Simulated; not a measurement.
# Sr2Se2O6, PBE: a self-consistent calculation at fixed positions

Program: an electronic-structure code (development build), plane waves with its own PAW datasets. The cell is strained, with displaced atoms. It was generated, and needn't be a real material.

## Input

Lengths are in Å, energies in eV and positions fractional. Keys for the starting density, mixing and convergence are left out.

```yaml
crystal:
  lattice:
    - [6.631236, 0.000538, -0.08506]
    - [0.000448, 5.495346, 0.0345]
    - [-1.40106, 0.026676, 4.231192]
  atoms:
    - { symbol: Sr, position: [0.709987, 0.248541, 0.356668] }
    - { symbol: Sr, position: [0.304592, 0.750613, 0.643954] }
    - { symbol: Se, position: [0.147547, 0.246599, 0.058855] }
    - { symbol: Se, position: [0.836023, 0.752439, 0.937652] }
    - { symbol: O, position: [0.10706, 0.248944, 0.664264] }
    - { symbol: O, position: [0.887262, 0.740969, 0.32047] }
    - { symbol: O, position: [0.329199, 0.493286, 0.173333] }
    - { symbol: O, position: [0.666467, 0.000591, 0.819721] }
    - { symbol: O, position: [0.665013, 0.520366, 0.828478] }
    - { symbol: O, position: [0.331885, 0.009163, 0.173452] }
kpoints:
  mp_grid: { grid: [3, 4, 4], shift: [0.5, 0.0, 0.0] }
magnetization:
  spin_polarized: false
scf:
  occupations: { method: fermi_dirac, width: 0.0205 }
  lower_state_search: "off"
hamiltonian:
  pseudopotentials: { kind: paw }
  xc: pbe
basis:
  ecutwfc: 420
```

## Result

- Free energy: -21434.9205 eV per cell, -2143.4920 eV per atom (its zero depends on the PAW datasets)
- Energy extrapolated to zero smearing: -21434.9205 eV per cell
- Valence electrons: 88
- k-points at the start of the run: 26
- Spin: not polarised

Electrons near each atom are the smooth valence density's integral over a sphere (radii in Å: Sr 1.40, Se 1.40, O 0.95). The spheres may overlap, only waves up to 11 Å⁻¹ are summed, and the values aren't ionic charges.

| Atom | Electrons |
|---|---|
| Sr 1 | 8.00 |
| Sr 2 | 8.02 |
| Se 3 | 16.53 |
| Se 4 | 17.17 |
| O 5 | 5.76 |
| O 6 | 5.83 |
| O 7 | 5.69 |
| O 8 | 5.75 |
| O 9 | 5.80 |
| O 10 | 5.72 |

Long-wave Fourier components of the smooth valence density, as the integral over the cell of the density times exp(-iG·r), in electrons:

| h k l | d, Å | Re | Im |
|---|---|---|---|
| 1 0 0 | 6.268 | 8.65 | 1.03 |
| 0 1 0 | 5.495 | 0.36 | 0.14 |
| 0 0 1 | 4.213 | 20.1 | 0.13 |
| 1 0 -1 | 4.186 | 15.4 | 1.49 |
| 1 1 0 | 4.141 | -16.2 | -1.90 |
| 1 -1 0 | 4.123 | 16.2 | 1.67 |
| 0 1 1 | 3.364 | -9.02 | 0.81 |
| 1 -1 -1 | 3.346 | 26.5 | -0.39 |
| 0 1 -1 | 3.323 | 9.37 | 0.00 |
| 1 1 -1 | 3.314 | -24.8 | -0.29 |
| 2 0 0 | 3.134 | -23.7 | -0.21 |
| 1 0 1 | 3.064 | -3.07 | -0.38 |
| 2 0 -1 | 3.033 | -17.7 | -1.00 |
| 0 2 0 | 2.748 | -20.1 | -1.95 |

This state isn't known to be the ground state.
